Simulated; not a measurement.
# AgBi4Pb2, a composed functional: a self-consistent calculation at fixed positions

Program: an electronic-structure code (development build), plane waves with its own PAW datasets. The cell is a crystal's, with a point defect. It was generated, and needn't be a real material.

## Input

Lengths are in Å, energies in eV and positions fractional. Keys for the starting density, mixing and convergence are left out.

```yaml
crystal:
  lattice:
    - [-3.77746, 0.007956, 3.831206]
    - [3.798792, 0.035396, 3.852538]
    - [0.02744, 7.577483, 0.043353]
  atoms:
    - { symbol: Ag, position: [0.475546, 0.980915, 0.259616] }
    - { symbol: Bi, position: [0.997734, 0.504031, 0.252495] }
    - { symbol: Bi, position: [0.498745, 0.983684, 0.764907] }
    - { symbol: Pb, position: [0.014364, 0.008265, 0.985726] }
    - { symbol: Pb, position: [0.48896, 0.503862, 0.505834] }
    - { symbol: Bi, position: [0.007012, 0.987979, 0.506157] }
    - { symbol: Bi, position: [0.510623, 0.506508, 0.002692] }
kpoints:
  mp_grid: { grid: [2, 2, 2], shift: [0, 0, 0] }
magnetization:
  spin_polarized: false
scf:
  occupations: { method: gaussian, width: 0.0899 }
hamiltonian:
  pseudopotentials: { kind: paw }
  xc:
    exchange: pbe
    correlation: pbe
    exx: { coeff: 0.344, omega: 0.16 }
basis:
  ecutwfc: 420
```

## Result

The hybrid ran on the mesh above. Its free energy and density were then corrected to a 4×4×3 mesh, by adding the change that a PBE run showed between the two meshes.

- Free energy: -81023.4729 eV per cell, -11574.7818 eV per atom (its zero depends on the PAW datasets)
- Valence electrons: 107
- k-points at the start of the run: 8
- Spin: not polarised

Electrons near each atom are the smooth valence density's integral over a sphere (radii in Å: Ag 1.40, Bi 1.40, Pb 1.40). The spheres may overlap, only waves up to 11 Å⁻¹ are summed, and the values aren't ionic charges.

| Atom | Electrons |
|---|---|
| Ag 1 | 17.93 |
| Bi 2 | 12.75 |
| Bi 3 | 12.80 |
| Pb 4 | 11.94 |
| Pb 5 | 11.90 |
| Bi 6 | 12.75 |
| Bi 7 | 12.74 |

Long-wave Fourier components of the smooth valence density, as its integral over the cell times exp(-iG·r), in electrons:

| h k l | d, Å | Re | Im |
|---|---|---|---|
| 0 0 1 | 7.577 | -0.07 | -15.9 |
| 0 1 0 | 5.410 | 16.4 | 4.61 |
| 1 0 0 | 5.380 | -16.3 | -3.97 |
| 0 1 1 | 4.430 | -0.12 | 6.08 |
| 1 0 1 | 4.392 | -3.68 | -3.89 |
| 1 0 -1 | 4.381 | 0.31 | 6.16 |
| 0 1 -1 | 4.376 | -2.21 | -8.31 |
| 1 1 0 | 3.842 | 4.26 | -6.60 |
| 0 0 2 | 3.788 | 3.84 | 3.77 |
| 1 -1 0 | 3.788 | 3.68 | -0.88 |
| 1 1 1 | 3.442 | -2.61 | 11.9 |
| 1 1 -1 | 3.411 | 2.58 | -17.2 |
| 1 -1 -1 | 3.398 | 1.81 | -15.1 |
| 1 -1 1 | 3.378 | -1.41 | 14.8 |

This state isn't known to be the ground state.
